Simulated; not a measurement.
# CuSe, PBE +U with spin-orbit coupling: a self-consistent calculation at fixed positions

Program: an electronic-structure code (development build), plane waves with its own PAW datasets. The cell is a known structure type with other elements put in, at an estimated volume. It was generated, and needn't be a real material.

## Input

Lengths are in Å, energies in eV and positions fractional. Keys for the starting density, mixing and convergence are left out.

```yaml
crystal:
  lattice:
    - [0.0, 2.62190512, 2.62190512]
    - [2.62190512, 0.0, 2.62190512]
    - [2.62190512, 2.62190512, 0.0]
  atoms:
    - { symbol: Cu, position: [0.0, 0.0, 0.0] }
    - { symbol: Se, position: [0.5, 0.5, 0.5] }
kpoints:
  mp_grid: { grid: [6, 6, 6], shift: [0.0, 0.0, 0.0] }
magnetization:
  noncollinear: true
  spin_orbit: true
scf:
  occupations: { method: fermi_dirac }
hamiltonian:
  pseudopotentials: { kind: paw_fr }
  xc: pbe
  hubbard:
    projectors: all-electron-ortho-atomic
    sites: [{ species: Cu, l: d, u: 5.28, j: 0.35 }]
basis:
  ecutwfc: 420
```

## Result

- Free energy: -12094.2495 eV per cell, -6047.1248 eV per atom (its zero depends on the PAW datasets)
- Energy extrapolated to zero smearing: -12094.2273 eV per cell
- Valence electrons: 35
- k-points at the start of the run: 16
- Spin: spinor wavefunctions, with every site's spin moment under 0.01 μB

Electrons near each atom are the smooth valence density's integral over a sphere (radii in Å: Cu 1.40, Se 1.40). The spheres may overlap, only waves up to 11 Å⁻¹ are summed, and the values aren't ionic charges.

| Atom | Electrons |
|---|---|
| Cu 1 | 18.56 |
| Se 2 | 15.02 |

Eigenvalues of the Hubbard occupation matrices (spin and orbital together):

- Cu 1 3d: 0.95 0.95 0.95 0.95 1.00 1.00 1.00 1.00 1.00 1.00

Long-wave Fourier components of the smooth valence density, as the integral over the cell of the density times exp(-iG·r), in electrons:

| h k l | d, Å | Re | Im |
|---|---|---|---|
| 0 0 1 | 3.027 | 3.73 | 0.00 |
| 0 1 0 | 3.027 | 3.73 | 0.00 |
| 1 0 0 | 3.027 | 3.73 | 0.00 |
| 1 1 1 | 3.027 | 3.73 | 0.00 |
| 0 1 1 | 2.622 | 23.5 | 0.00 |
| 1 0 1 | 2.622 | 23.5 | 0.00 |
| 1 1 0 | 2.622 | 23.5 | 0.00 |
| 1 1 2 | 1.854 | 17.9 | 0.00 |
| 1 -1 0 | 1.854 | 17.9 | 0.00 |
| 0 1 -1 | 1.854 | 17.9 | 0.00 |
| 1 0 -1 | 1.854 | 17.9 | 0.00 |
| 1 2 1 | 1.854 | 17.9 | 0.00 |
| 2 1 1 | 1.854 | 17.9 | 0.00 |
| 0 2 1 | 1.581 | 3.19 | 0.00 |

This state isn't known to be the ground state.
